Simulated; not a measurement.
# PdH3EuV2Rh6, r2SCAN: a self-consistent calculation at fixed positions

Program: an electronic-structure code (development build), plane waves with its own PAW datasets. The cell is a stack of two films. It was generated, and needn't be a real material.

## Input

Lengths are in Å, energies in eV and positions fractional. Keys for the starting density, mixing and convergence are left out.

```yaml
crystal:
  lattice:
    - [3.869806, -0.024065, 0.031965]
    - [-0.024065, 3.742145, -0.039145]
    - [0.10059, -0.123184, 12.14118]
  atoms:
    - { symbol: Pd, position: [0.584793, 0.151884, 0.24688] }
    - { symbol: H, position: [0.614026, 0.124397, 0.073928] }
    - { symbol: H, position: [0.124753, 0.128228, 0.241768] }
    - { symbol: H, position: [0.636785, 0.641443, 0.238517] }
    - { symbol: Eu, position: [0.14565, 0.614975, 0.076148] }
    - { symbol: V, position: [0.963916, 0.94514, 0.593483] }
    - { symbol: V, position: [0.91105, 0.947534, 0.893446] }
    - { symbol: Rh, position: [0.92393, 0.440403, 0.426117] }
    - { symbol: Rh, position: [0.908089, 0.464515, 0.732909] }
    - { symbol: Rh, position: [0.455245, 0.919266, 0.429083] }
    - { symbol: Rh, position: [0.45132, 0.946169, 0.741073] }
    - { symbol: Rh, position: [0.452966, 0.441899, 0.580915] }
    - { symbol: Rh, position: [0.46404, 0.438575, 0.89671] }
kpoints:
  mp_grid: { grid: [5, 5, 2], shift: [0.0, 0.0, 0.0] }
magnetization:
  spin_polarized: false
scf:
  occupations: { method: fermi_dirac, width: 0.0472 }
  lower_state_search: standard
hamiltonian:
  pseudopotentials: { kind: paw }
  xc: r2scan
basis:
  ecutwfc: 500
```

## Result

- Free energy: -60133.0314 eV per cell, -4625.6178 eV per atom (its zero depends on the PAW datasets)
- Energy extrapolated to zero smearing: -60132.9895 eV per cell
- Valence electrons: 166
- k-points at the start of the run: 26
- Spin: not polarised

Electrons near each atom are the smooth valence density's integral over a sphere (radii in Å: Pd 1.40, H 0.66, Eu 1.40, V 1.40, Rh 1.40). The spheres may overlap, only waves up to 11 Å⁻¹ are summed, and the values aren't ionic charges.

| Atom | Electrons |
|---|---|
| Pd 1 | 17.46 |
| H 2 | 0.58 |
| H 3 | 0.61 |
| H 4 | 0.62 |
| Eu 5 | 14.82 |
| V 6 | 12.34 |
| V 7 | 12.21 |
| Rh 8 | 16.26 |
| Rh 9 | 16.60 |
| Rh 10 | 16.40 |
| Rh 11 | 16.57 |
| Rh 12 | 16.52 |
| Rh 13 | 16.49 |

Long-wave Fourier components of the smooth valence density, as its integral over the cell times exp(-iG·r), in electrons:

| h k l | d, Å | Re | Im |
|---|---|---|---|
| 0 0 1 | 12.138 | -18.4 | 23.8 |
| 0 0 2 | 6.069 | -1.12 | 7.92 |
| 0 0 3 | 4.046 | -6.07 | -3.82 |
| 1 0 0 | 3.869 | -14.6 | 4.49 |
| 0 1 0 | 3.741 | -6.54 | -3.92 |
| 1 0 1 | 3.704 | 5.25 | -2.45 |
| 1 0 -1 | 3.669 | 4.92 | -11.1 |
| 0 1 -1 | 3.596 | 2.04 | 10.4 |
| 0 1 1 | 3.555 | -12.1 | -1.59 |
| 1 0 2 | 3.287 | 0.93 | -20.6 |
| 1 0 -2 | 3.239 | 20.6 | -5.28 |
| 0 1 -2 | 3.214 | -18.8 | 6.44 |
| 0 1 2 | 3.156 | -10.2 | 16.8 |
| 0 0 4 | 3.034 | -2.55 | 13.3 |

This state isn't known to be the ground state.
